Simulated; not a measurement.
# In4Sb8Se16Br4, r2SCAN: a self-consistent calculation at fixed positions

Program: an electronic-structure code (development build), plane waves with its own PAW datasets. The cell is a slab in vacuum. It was generated, and needn't be a real material.

## Input

Lengths are in Å, energies in eV and positions fractional. Keys for the starting density, mixing and convergence are left out.

```yaml
crystal:
  lattice:
    - [4.080001, 0.0, 0.0]
    - [2.29988, -11.349105, 0.0]
    - [0.0, 0.0, 34.91978398]
  atoms:
    - { symbol: In, position: [0.270786, 0.285648, 0.31493878] }
    - { symbol: In, position: [0.974105, 0.954792, 0.5956848] }
    - { symbol: In, position: [0.605367, 0.513937, 0.25677118] }
    - { symbol: In, position: [0.312333, 0.149635, 0.5258934] }
    - { symbol: Sb, position: [0.900106, 0.011803, 0.36847912] }
    - { symbol: Sb, position: [0.653224, 0.651035, 0.64317825] }
    - { symbol: Sb, position: [0.731906, 0.433215, 0.46272574] }
    - { symbol: Sb, position: [0.466179, 0.079253, 0.75658498] }
    - { symbol: Sb, position: [0.100761, 0.745723, 0.47327709] }
    - { symbol: Sb, position: [0.797705, 0.387463, 0.74714583] }
    - { symbol: Sb, position: [0.592204, 0.701245, 0.37611083] }
    - { symbol: Sb, position: [0.335925, 0.344279, 0.64379399] }
    - { symbol: Se, position: [0.063468, 0.542127, 0.30553585] }
    - { symbol: Se, position: [0.885684, 0.160705, 0.5794249] }
    - { symbol: Se, position: [0.825391, 0.302388, 0.25753797] }
    - { symbol: Se, position: [0.470123, 0.929061, 0.53050475] }
    - { symbol: Se, position: [0.521238, 0.85936, 0.41773496] }
    - { symbol: Se, position: [0.240084, 0.487272, 0.69276714] }
    - { symbol: Se, position: [0.115853, 0.586082, 0.41881713] }
    - { symbol: Se, position: [0.880419, 0.207949, 0.69225477] }
    - { symbol: Se, position: [0.392583, 0.073043, 0.31257038] }
    - { symbol: Se, position: [0.130087, 0.717265, 0.59913272] }
    - { symbol: Se, position: [0.484522, 0.731977, 0.25412539] }
    - { symbol: Se, position: [0.326679, 0.371894, 0.51591184] }
    - { symbol: Se, position: [0.991721, 0.821884, 0.33142394] }
    - { symbol: Se, position: [0.737227, 0.453403, 0.60362393] }
    - { symbol: Se, position: [0.91316, 0.978073, 0.24341502] }
    - { symbol: Se, position: [0.657891, 0.615488, 0.51331022] }
    - { symbol: Br, position: [0.689133, 0.323675, 0.37359225] }
    - { symbol: Br, position: [0.500523, 0.941295, 0.64473746] }
    - { symbol: Br, position: [0.83654, 0.130187, 0.46195011] }
    - { symbol: Br, position: [0.610844, 0.77208, 0.73916518] }
kpoints:
  mp_grid: { grid: [5, 2, 1], shift: [0.0, 0.5, 0.0] }
magnetization:
  spin_polarized: false
scf:
  occupations: { method: cold, width: 0.0184 }
  lower_state_search: "off"
hamiltonian:
  pseudopotentials: { kind: paw }
  xc: r2scan
efield:
  axis: 3
  dipole_correction: true
basis:
  ecutwfc: 500
```

## Result

- Free energy: -173264.6962 eV per cell, -5414.5218 eV per atom (its zero depends on the PAW datasets)
- Energy extrapolated to zero smearing: -173264.6949 eV per cell
- Valence electrons: 456
- k-points at the start of the run: 5
- Spin: not polarised

Electrons near each atom are the smooth valence density's integral over a sphere (radii in Å: In 1.40, Sb 1.40, Se 1.40, Br 1.40). The spheres may overlap, only waves up to 11 Å⁻¹ are summed, and the values aren't ionic charges.

| Atom | Electrons |
|---|---|
| In 1 | 11.37 |
| In 2 | 11.43 |
| In 3 | 11.56 |
| In 4 | 11.42 |
| Sb 5 | 12.90 |
| Sb 6 | 12.93 |
| Sb 7 | 12.83 |
| Sb 8 | 12.65 |
| Sb 9 | 12.83 |
| Sb 10 | 12.74 |
| Sb 11 | 13.09 |
| Sb 12 | 13.06 |
| Se 13 | 14.99 |
| Se 14 | 15.18 |
| Se 15 | 15.04 |
| Se 16 | 15.00 |
| Se 17 | 15.18 |
| Se 18 | 15.11 |
| Se 19 | 15.05 |
| Se 20 | 14.80 |
| Se 21 | 14.96 |
| Se 22 | 15.04 |
| Se 23 | 14.75 |
| Se 24 | 14.97 |
| Se 25 | 14.99 |
| Se 26 | 15.00 |
| Se 27 | 14.51 |
| Se 28 | 14.91 |
| Br 29 | 6.06 |
| Br 30 | 6.13 |
| Br 31 | 6.05 |
| Br 32 | 5.94 |

Long-wave Fourier components of the smooth valence density, as its integral over the cell times exp(-iG·r), in electrons:

| h k l | d, Å | Re | Im |
|---|---|---|---|
| 0 0 1 | 34.920 | -259 | -28.4 |
| 0 0 2 | 17.460 | -39.9 | -3.48 |
| 0 0 3 | 11.640 | 72.4 | 46.5 |
| 0 1 0 | 11.349 | -23.8 | 6.71 |
| 0 1 1 | 10.793 | 54.1 | -32.9 |
| 0 1 -1 | 10.793 | -22.6 | -3.86 |
| 0 1 2 | 9.515 | -27.6 | 43.2 |
| 0 1 -2 | 9.515 | 32.5 | 12.3 |
| 0 0 4 | 8.730 | 42.3 | -31.4 |
| 0 1 3 | 8.126 | -0.75 | 1.00 |
| 0 1 -3 | 8.126 | -17.1 | -9.40 |
| 0 0 5 | 6.984 | -34.9 | -11.9 |
| 0 1 4 | 6.920 | -24.0 | -69.0 |
| 0 1 -4 | 6.920 | 2.49 | 4.78 |

This state isn't known to be the ground state.
